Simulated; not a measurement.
# LaFeB3, PBE0: a self-consistent calculation at fixed positions

Program: an electronic-structure code (development build), plane waves with its own PAW datasets. The cell is a known structure type with other elements put in, then strained and with its atoms displaced. It was generated, and needn't be a real material.

## Input

Lengths are in Å, energies in eV and positions fractional. Keys for the starting density, mixing and convergence are left out.

```yaml
crystal:
  lattice:
    - [-0.0402, 3.89623, 0.058407]
    - [3.879457, -0.0402, 0.059261]
    - [1.851948, 1.86131, -4.376405]
  atoms:
    - { symbol: La, position: [0.938524, 0.967758, 0.033454] }
    - { symbol: Fe, position: [0.644733, 0.666833, 0.666912] }
    - { symbol: B, position: [0.464944, 0.412794, 0.157266] }
    - { symbol: B, position: [0.716656, 0.216857, 0.506557] }
    - { symbol: B, position: [0.293153, 0.703811, 0.562804] }
kpoints:
  mp_grid: { grid: [3, 3, 3], shift: [0, 0, 0] }
magnetization:
  spin_polarized: false
scf:
  occupations: { method: fermi_dirac }
hamiltonian:
  pseudopotentials: { kind: paw }
  xc: pbe0
basis:
  ecutwfc: 420
```

## Result

The hybrid ran on the mesh above. Its free energy and density were then corrected to a 5×5×4 mesh, by adding the change that a PBE run showed between the two meshes.

- Free energy: -11195.8519 eV per cell, -2239.1704 eV per atom (its zero depends on the PAW datasets)
- Valence electrons: 36
- k-points at the start of the run: 14
- Spin: not polarised

Electrons near each atom are the smooth valence density's integral over a sphere (radii in Å: La 1.40, Fe 1.40, B 1.15). The spheres may overlap, only waves up to 11 Å⁻¹ are summed, and the values aren't ionic charges.

| Atom | Electrons |
|---|---|
| La 1 | 8.36 |
| Fe 2 | 16.79 |
| B 3 | 2.46 |
| B 4 | 2.62 |
| B 5 | 3.22 |

Long-wave Fourier components of the smooth valence density, as its integral over the cell times exp(-iG·r), in electrons:

| h k l | d, Å | Re | Im |
|---|---|---|---|
| 0 0 1 | 4.432 | -3.08 | 9.61 |
| 1 0 0 | 3.606 | -5.38 | 11.7 |
| 0 1 0 | 3.594 | -2.74 | 11.1 |
| 1 0 1 | 3.526 | 0.55 | -9.99 |
| 0 1 1 | 3.513 | -3.15 | -10.2 |
| 1 -1 0 | 2.777 | 13.2 | 2.53 |
| 1 1 1 | 2.719 | 12.8 | 2.51 |
| 1 0 -1 | 2.389 | 11.5 | 2.07 |
| 0 1 -1 | 2.386 | 12.3 | 0.21 |
| 1 1 0 | 2.363 | 0.47 | -6.84 |
| 1 -1 1 | 2.354 | -2.33 | 6.04 |
| 1 -1 -1 | 2.353 | 0.78 | -7.78 |
| 1 0 2 | 2.320 | 11.1 | 2.40 |
| 0 1 2 | 2.316 | 12.1 | 0.22 |

This state isn't known to be the ground state.
